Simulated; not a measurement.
# Br6Al2, r2SCAN: a self-consistent calculation at fixed positions

Program: an electronic-structure code (development build), plane waves with its own PAW datasets. The cell is a known structure type with other elements put in, at an estimated volume. It was generated, and needn't be a real material.

## Input

Lengths are in Å, energies in eV and positions fractional. Keys for the starting density, mixing and convergence are left out.

```yaml
crystal:
  lattice:
    - [3.146036, 5.444122, 0.0]
    - [3.146036, -5.444122, 0.0]
    - [2.048413, 0.0, -6.212012]
  atoms:
    - { symbol: Br, position: [0.42689, 0.06951, 0.2248] }
    - { symbol: Br, position: [0.93049, 0.57311, 0.7752] }
    - { symbol: Br, position: [0.57311, 0.93049, 0.7752] }
    - { symbol: Br, position: [0.06951, 0.42689, 0.2248] }
    - { symbol: Br, position: [0.2147, 0.2147, 0.7737] }
    - { symbol: Br, position: [0.7853, 0.7853, 0.2263] }
    - { symbol: Al, position: [0.1662, 0.8338, 0.0] }
    - { symbol: Al, position: [0.8338, 0.1662, 0.0] }
kpoints:
  mp_grid: { grid: [4, 4, 3], shift: [0.5, 0.5, 0.0] }
magnetization:
  spin_polarized: false
scf:
  occupations: { method: gaussian, width: 0.0916 }
  lower_state_search: "off"
hamiltonian:
  pseudopotentials: { kind: paw }
  xc: r2scan
basis:
  ecutwfc: 500
```

## Result

- Free energy: -17847.8622 eV per cell, -2230.9828 eV per atom (its zero depends on the PAW datasets)
- Energy extrapolated to zero smearing: -17847.8622 eV per cell
- Valence electrons: 48
- k-points at the start of the run: 16
- Spin: not polarised

Electrons near each atom are the smooth valence density's integral over a sphere (radii in Å: Br 1.40, Al 1.40). The spheres may overlap, only waves up to 11 Å⁻¹ are summed, and the values aren't ionic charges.

| Atom | Electrons |
|---|---|
| Br 1 | 6.20 |
| Br 2 | 6.20 |
| Br 3 | 6.20 |
| Br 4 | 6.20 |
| Br 5 | 6.20 |
| Br 6 | 6.20 |
| Al 7 | 2.26 |
| Al 8 | 2.26 |

Long-wave Fourier components of the smooth valence density, as the integral over the cell of the density times exp(-iG·r), in electrons:

| h k l | d, Å | Re | Im |
|---|---|---|---|
| 0 0 1 | 6.212 | 9.09 | 0.00 |
| 1 -1 0 | 5.444 | -4.25 | 0.00 |
| 0 1 0 | 5.239 | 3.94 | 0.00 |
| 1 0 0 | 5.239 | 3.94 | 0.00 |
| 0 1 1 | 4.689 | 2.69 | 0.00 |
| 1 0 1 | 4.689 | 2.69 | 0.00 |
| 1 -1 1 | 4.094 | -1.41 | 0.00 |
| 1 -1 -1 | 4.094 | -1.41 | 0.00 |
| 0 1 -1 | 3.553 | 0.15 | 0.00 |
| 1 0 -1 | 3.553 | 0.15 | 0.00 |
| 0 0 2 | 3.106 | -16.3 | 0.00 |
| 1 -2 0 | 3.102 | 0.32 | 0.00 |
| 2 -1 0 | 3.102 | 0.32 | 0.00 |
| 1 1 1 | 3.098 | 0.45 | 0.00 |

This state isn't known to be the ground state.
